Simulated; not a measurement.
# Zr2Zn4, PBE: a self-consistent calculation at fixed positions

Program: an electronic-structure code (development build), plane waves with its own PAW datasets. The cell is a known structure type with other elements put in, at an estimated volume. It was generated, and needn't be a real material.

## Input

Lengths are in Å, energies in eV and positions fractional. Keys for the starting density, mixing and convergence are left out.

```yaml
crystal:
  lattice:
    - [0.0, 3.677243, 3.677243]
    - [3.677243, 0.0, 3.677243]
    - [3.677243, 3.677243, 0.0]
  atoms:
    - { symbol: Zr, position: [0.0, 0.0, 0.0] }
    - { symbol: Zr, position: [0.25, 0.25, 0.25] }
    - { symbol: Zn, position: [0.625, 0.625, 0.625] }
    - { symbol: Zn, position: [0.125, 0.625, 0.625] }
    - { symbol: Zn, position: [0.625, 0.625, 0.125] }
    - { symbol: Zn, position: [0.625, 0.125, 0.625] }
kpoints:
  mp_grid: { grid: [4, 4, 4], shift: [0.0, 0.0, 0.0] }
magnetization:
  spin_polarized: false
scf:
  occupations: { method: fermi_dirac, width: 0.1398 }
  lower_state_search: "off"
hamiltonian:
  pseudopotentials: { kind: paw }
  xc: pbe
basis:
  ecutwfc: 420
```

## Result

- Free energy: -21645.7026 eV per cell, -3607.6171 eV per atom (its zero depends on the PAW datasets)
- Energy extrapolated to zero smearing: -21645.5108 eV per cell
- Valence electrons: 72
- k-points at the start of the run: 8
- Spin: not polarised

Electrons near each atom are the smooth valence density's integral over a sphere (radii in Å: Zr 1.40, Zn 1.40). The spheres may overlap, only waves up to 11 Å⁻¹ are summed, and the values aren't ionic charges.

| Atom | Electrons |
|---|---|
| Zr 1 | 10.03 |
| Zr 2 | 10.03 |
| Zn 3 | 11.52 |
| Zn 4 | 11.52 |
| Zn 5 | 11.52 |
| Zn 6 | 11.52 |

Long-wave Fourier components of the smooth valence density, as its integral over the cell times exp(-iG·r), in electrons:

| h k l | d, Å | Re | Im |
|---|---|---|---|
| 0 1 0 | 4.246 | -5.80 | 5.80 |
| 1 0 0 | 4.246 | -5.80 | 5.80 |
| 0 0 1 | 4.246 | -5.80 | 5.80 |
| 1 1 1 | 4.246 | -5.80 | -5.80 |
| 1 2 1 | 2.600 | 9.69 | 0.00 |
| 1 -1 0 | 2.600 | 9.69 | 0.00 |
| 2 1 1 | 2.600 | 9.69 | 0.00 |
| 0 1 -1 | 2.600 | 9.69 | 0.00 |
| 1 0 -1 | 2.600 | 9.69 | 0.00 |
| 1 1 2 | 2.600 | 9.69 | 0.00 |
| 0 2 1 | 2.217 | 13.6 | 13.6 |
| 1 2 0 | 2.217 | 13.6 | 13.6 |
| 1 -1 1 | 2.217 | 13.6 | -13.6 |
| 1 -1 -1 | 2.217 | 13.6 | 13.6 |

This state isn't known to be the ground state.
